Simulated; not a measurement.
# S8Tl4Au2P2, LDA: a self-consistent calculation at fixed positions

Program: an electronic-structure code (development build), plane waves with its own PAW datasets. The cell is a known structure type with other elements put in, at an estimated volume, with no exact symmetry. It was generated, and needn't be a real material.

## Input

Lengths are in Å, energies in eV and positions fractional. Keys for the starting density, mixing and convergence are left out.

```yaml
crystal:
  lattice:
    - [6.52072824, -0.01466827, -0.02757716]
    - [-0.01514488, 6.78470239, -0.0109254]
    - [-0.66070505, -0.01362785, 9.53020151]
  atoms:
    - { symbol: S, position: [0.863217, 0.481423, 0.232731] }
    - { symbol: S, position: [0.13001, 0.988513, 0.769622] }
    - { symbol: S, position: [0.145331, 0.538537, 0.787906] }
    - { symbol: S, position: [0.870836, 0.974544, 0.243362] }
    - { symbol: Tl, position: [0.413693, 0.212941, 0.133901] }
    - { symbol: Tl, position: [0.580186, 0.759769, 0.853587] }
    - { symbol: S, position: [0.307465, 0.237628, 0.497601] }
    - { symbol: S, position: [0.699617, 0.745622, 0.479574] }
    - { symbol: Au, position: [0.986428, 0.519244, 0.010868] }
    - { symbol: Au, position: [0.019389, 0.011821, 0.014001] }
    - { symbol: P, position: [0.256278, 0.264876, 0.743242] }
    - { symbol: P, position: [0.748209, 0.729515, 0.273725] }
    - { symbol: Tl, position: [0.78774, 0.312295, 0.549866] }
    - { symbol: Tl, position: [0.172384, 0.779017, 0.444551] }
    - { symbol: S, position: [0.59331, 0.259292, 0.818985] }
    - { symbol: S, position: [0.42777, 0.767317, 0.149655] }
kpoints:
  mp_grid: { grid: [3, 3, 2], shift: [0.5, 0.5, 0.5] }
magnetization:
  spin_polarized: false
scf:
  occupations: { method: fermi_dirac }
  lower_state_search: "off"
hamiltonian:
  pseudopotentials: { kind: paw }
  xc: lda
basis:
  ecutwfc: 420
```

## Result

- Free energy: -78725.5239 eV per cell, -4920.3452 eV per atom (its zero depends on the PAW datasets)
- Energy extrapolated to zero smearing: -78725.5196 eV per cell
- Valence electrons: 148
- k-points at the start of the run: 9
- Spin: not polarised

Electrons near each atom are the smooth valence density's integral over a sphere (radii in Å: S 1.32, Tl 1.40, Au 1.40, P 1.39). The spheres may overlap, only waves up to 11 Å⁻¹ are summed, and the values aren't ionic charges.

| Atom | Electrons |
|---|---|
| S 1 | 5.64 |
| S 2 | 5.33 |
| S 3 | 5.38 |
| S 4 | 5.63 |
| Tl 5 | 11.13 |
| Tl 6 | 11.13 |
| S 7 | 5.07 |
| S 8 | 5.38 |
| Au 9 | 17.80 |
| Au 10 | 17.72 |
| P 11 | 4.95 |
| P 12 | 5.94 |
| Tl 13 | 11.16 |
| Tl 14 | 11.16 |
| S 15 | 5.16 |
| S 16 | 5.15 |

Long-wave Fourier components of the smooth valence density, as the integral over the cell of the density times exp(-iG·r), in electrons:

| h k l | d, Å | Re | Im |
|---|---|---|---|
| 0 0 1 | 9.527 | 24.9 | -3.01 |
| 0 1 0 | 6.785 | 0.83 | 3.54 |
| 1 0 0 | 6.503 | 23.1 | 0.46 |
| 1 0 -1 | 5.565 | 11.3 | 1.03 |
| 0 1 -1 | 5.535 | -1.93 | 4.38 |
| 0 1 1 | 5.518 | 8.44 | -3.14 |
| 1 0 1 | 5.197 | 16.6 | -7.57 |
| 0 0 2 | 4.764 | 24.3 | -1.76 |
| 1 -1 0 | 4.706 | -0.46 | -13.6 |
| 1 1 0 | 4.684 | -4.00 | -6.36 |
| 1 -1 -1 | 4.307 | 18.3 | 4.42 |
| 1 1 -1 | 4.298 | -18.9 | -3.31 |
| 1 -1 1 | 4.136 | 0.36 | 2.27 |
| 1 1 1 | 4.114 | -7.13 | 2.26 |

This state isn't known to be the ground state.
